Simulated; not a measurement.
# Ge2Cl5Rb2, PBEsol: a self-consistent calculation at fixed positions

Program: an electronic-structure code (development build), plane waves with its own PAW datasets. The cell is a crystal's, with a point defect. It was generated, and needn't be a real material.

## Input

Lengths are in Å, energies in eV and positions fractional. Keys for the starting density, mixing and convergence are left out.

```yaml
crystal:
  lattice:
    - [7.723372, -0.037966, 0.069569]
    - [-0.03299, 6.66486, -0.056764]
    - [-1.52922, -0.037761, 5.655837]
  atoms:
    - { symbol: Ge, position: [0.115935, 0.256522, 0.062904] }
    - { symbol: Ge, position: [0.870837, 0.743019, 0.921588] }
    - { symbol: Cl, position: [0.878027, 0.754482, 0.322928] }
    - { symbol: Cl, position: [0.332834, 0.018996, 0.190932] }
    - { symbol: Cl, position: [0.673089, 0.500541, 0.806665] }
    - { symbol: Cl, position: [0.679324, 0.002592, 0.813247] }
    - { symbol: Cl, position: [0.320762, 0.490382, 0.192903] }
    - { symbol: Rb, position: [0.703689, 0.247492, 0.313951] }
    - { symbol: Rb, position: [0.287605, 0.750508, 0.666162] }
kpoints:
  mp_grid: { grid: [3, 3, 3], shift: [0.5, 0.5, 0.5] }
magnetization:
  spin_polarized: false
scf:
  occupations: { method: fermi_dirac, width: 0.0329 }
  lower_state_search: "off"
hamiltonian:
  pseudopotentials: { kind: paw }
  xc: pbesol
basis:
  ecutwfc: 420
```

## Result

- Free energy: -20254.7320 eV per cell, -2250.5258 eV per atom (its zero depends on the PAW datasets)
- Energy extrapolated to zero smearing: -20254.7217 eV per cell
- Valence electrons: 81
- k-points at the start of the run: 14
- Spin: not polarised

Electrons near each atom are the smooth valence density's integral over a sphere (radii in Å: Ge 1.40, Cl 1.28, Rb 1.40). The spheres may overlap, only waves up to 11 Å⁻¹ are summed, and the values aren't ionic charges.

| Atom | Electrons |
|---|---|
| Ge 1 | 12.83 |
| Ge 2 | 12.94 |
| Cl 3 | 6.21 |
| Cl 4 | 6.22 |
| Cl 5 | 6.26 |
| Cl 6 | 6.23 |
| Cl 7 | 6.26 |
| Rb 8 | 7.45 |
| Rb 9 | 7.44 |

Long-wave Fourier components of the smooth valence density, as its integral over the cell times exp(-iG·r), in electrons:

| h k l | d, Å | Re | Im |
|---|---|---|---|
| 1 0 0 | 7.473 | 7.65 | 5.09 |
| 0 1 0 | 6.664 | -0.74 | 4.87 |
| 0 0 1 | 5.669 | 21.8 | -4.67 |
| 1 0 -1 | 5.191 | 22.4 | 1.95 |
| 1 -1 0 | 5.008 | 7.71 | -3.59 |
| 1 1 0 | 4.940 | -9.35 | 4.45 |
| 0 1 -1 | 4.353 | 15.8 | -3.49 |
| 0 1 1 | 4.283 | -17.1 | -4.03 |
| 1 1 -1 | 4.106 | -18.3 | -5.14 |
| 1 -1 -1 | 4.085 | 15.4 | 4.62 |
| 1 0 1 | 4.051 | 0.99 | -2.64 |
| 2 0 0 | 3.737 | -18.6 | 4.16 |
| 2 0 -1 | 3.560 | -2.48 | -1.32 |
| 1 -1 1 | 3.491 | 16.8 | 0.31 |

This state isn't known to be the ground state.
